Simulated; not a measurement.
# Mn4V4, a composed functional: a self-consistent calculation at fixed positions

Program: an electronic-structure code (development build), plane waves with its own PAW datasets. The cell is disordered. It was generated, and needn't be a real material.

## Input

Lengths are in Å, energies in eV and positions fractional. Keys for the starting density, mixing and convergence are left out.

```yaml
crystal:
  lattice:
    - [5.554249, 0.401619, -1.085201]
    - [0.611809, 4.532672, -0.296419]
    - [-0.914303, -0.30591, 4.574877]
  atoms:
    - { symbol: Mn, position: [0.118892, 0.571934, 0.450979] }
    - { symbol: Mn, position: [0.923198, 0.820674, 0.800836] }
    - { symbol: Mn, position: [0.541521, 0.628074, 0.589058] }
    - { symbol: Mn, position: [0.909266, 0.341408, 0.923537] }
    - { symbol: V, position: [0.271718, 0.047734, 0.812677] }
    - { symbol: V, position: [0.681773, 0.76054, 0.142419] }
    - { symbol: V, position: [0.802628, 0.260625, 0.356744] }
    - { symbol: V, position: [0.41557, 0.122682, 0.396657] }
kpoints:
  mp_grid: { grid: [4, 4, 4], shift: [0.5, 0.0, 0.0] }
magnetization:
  spin_polarized: false
scf:
  occupations: { method: fermi_dirac }
  lower_state_search: "off"
hamiltonian:
  pseudopotentials: { kind: paw }
  xc:
    exchange: { pbe: { weight: 1.0, kappa: 1.029, mu: 0.137 } }
    correlation: pbesol
basis:
  ecutwfc: 420
```

## Result

- Free energy: -27056.3064 eV per cell, -3382.0383 eV per atom (its zero depends on the PAW datasets)
- Energy extrapolated to zero smearing: -27056.0967 eV per cell
- Valence electrons: 112
- k-points at the start of the run: 32
- Spin: not polarised

Electrons near each atom are the smooth valence density's integral over a sphere (radii in Å: Mn 1.40, V 1.40). The spheres may overlap, only waves up to 11 Å⁻¹ are summed, and the values aren't ionic charges.

| Atom | Electrons |
|---|---|
| Mn 1 | 15.03 |
| Mn 2 | 14.96 |
| Mn 3 | 15.29 |
| Mn 4 | 15.20 |
| V 5 | 12.52 |
| V 6 | 12.76 |
| V 7 | 12.63 |
| V 8 | 12.56 |

Long-wave Fourier components of the smooth valence density, as its integral over the cell times exp(-iG·r), in electrons:

| h k l | d, Å | Re | Im |
|---|---|---|---|
| 1 0 0 | 5.165 | 7.57 | 11.6 |
| 0 1 0 | 4.464 | -4.03 | 4.99 |
| 0 0 1 | 4.304 | -11.6 | 7.50 |
| 1 0 -1 | 4.124 | 7.57 | 2.11 |
| 1 1 0 | 3.700 | -12.5 | -12.9 |
| 1 1 -1 | 3.410 | -12.4 | -18.4 |
| 0 1 -1 | 3.231 | 20.1 | -6.00 |
| 1 -1 0 | 3.126 | -3.93 | -3.76 |
| 0 1 1 | 2.981 | 1.61 | 2.97 |
| 1 0 1 | 2.839 | 19.0 | 19.3 |
| 1 -1 -1 | 2.753 | -1.44 | -14.8 |
| 2 0 -1 | 2.686 | 2.89 | 1.65 |
| 2 0 0 | 2.583 | 3.92 | 9.58 |
| 2 1 -1 | 2.572 | 2.34 | -5.10 |

This state isn't known to be the ground state.
